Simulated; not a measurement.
# Ba4Sb4Zn2, a composed functional: a self-consistent calculation at fixed positions

Program: an electronic-structure code (development build), plane waves with its own PAW datasets. The cell is strained, with displaced atoms. It was generated, and needn't be a real material.

## Input

Lengths are in Å, energies in eV and positions fractional. Keys for the starting density, mixing and convergence are left out.

```yaml
crystal:
  lattice:
    - [0.068925, -0.058593, 6.904304]
    - [7.574402, -3.711371, 3.552409]
    - [7.500988, 3.70255, -3.412443]
  atoms:
    - { symbol: Ba, position: [0.32935, 0.051463, 0.678707] }
    - { symbol: Ba, position: [0.713716, 0.9407, 0.327527] }
    - { symbol: Ba, position: [0.190701, 0.662133, 0.069478] }
    - { symbol: Ba, position: [0.792648, 0.348595, 0.909557] }
    - { symbol: Sb, position: [0.282126, 0.834146, 0.400356] }
    - { symbol: Sb, position: [0.721436, 0.170487, 0.589573] }
    - { symbol: Sb, position: [0.20813, 0.383234, 0.827739] }
    - { symbol: Sb, position: [0.811946, 0.577348, 0.205614] }
    - { symbol: Zn, position: [0.275572, 0.483622, 0.50503] }
    - { symbol: Zn, position: [0.761585, 0.493648, 0.506217] }
kpoints:
  mp_grid: { grid: [4, 3, 3], shift: [0.5, 0.0, 0.5] }
magnetization:
  spin_polarized: false
scf:
  occupations: { method: methfessel_paxton, width: 0.0176 }
  lower_state_search: "off"
hamiltonian:
  pseudopotentials: { kind: paw }
  xc:
    exchange: { pbe: { weight: 1.0, kappa: 1.084, mu: 0.275 } }
    correlation: lyp
basis:
  ecutwfc: 420
```

## Result

- Free energy: -56862.2687 eV per cell, -5686.2269 eV per atom (its zero depends on the PAW datasets)
- Energy extrapolated to zero smearing: -56862.2687 eV per cell
- Valence electrons: 124
- k-points at the start of the run: 18
- Spin: not polarised

Electrons near each atom are the smooth valence density's integral over a sphere (radii in Å: Ba 1.40, Sb 1.40, Zn 1.40). The spheres may overlap, only waves up to 11 Å⁻¹ are summed, and the values aren't ionic charges.

| Atom | Electrons |
|---|---|
| Ba 1 | 7.35 |
| Ba 2 | 7.35 |
| Ba 3 | 7.35 |
| Ba 4 | 7.37 |
| Sb 5 | 13.17 |
| Sb 6 | 13.19 |
| Sb 7 | 13.21 |
| Sb 8 | 13.21 |
| Zn 9 | 11.12 |
| Zn 10 | 11.16 |

Long-wave Fourier components of the smooth valence density, as its integral over the cell times exp(-iG·r), in electrons:

| h k l | d, Å | Re | Im |
|---|---|---|---|
| 0 1 1 | 7.537 | 27.5 | 0.87 |
| 0 1 0 | 6.612 | -24.6 | -3.85 |
| 0 0 1 | 6.607 | -27.7 | 0.02 |
| 1 1 0 | 6.322 | -1.32 | -0.59 |
| 1 0 -1 | 6.231 | 0.61 | -0.70 |
| 1 1 -1 | 5.076 | -3.78 | 1.70 |
| 1 0 0 | 4.992 | 1.82 | 0.47 |
| 1 2 0 | 4.239 | 23.6 | 4.32 |
| 1 1 1 | 4.187 | -21.5 | 0.20 |
| 1 0 -2 | 4.181 | -22.1 | -3.11 |
| 0 2 1 | 4.151 | -21.2 | -4.28 |
| 0 1 2 | 4.147 | -15.8 | -2.02 |
| 1 -1 -1 | 4.136 | 22.5 | -1.08 |
| 1 2 1 | 4.100 | -4.72 | -0.57 |

This state isn't known to be the ground state.
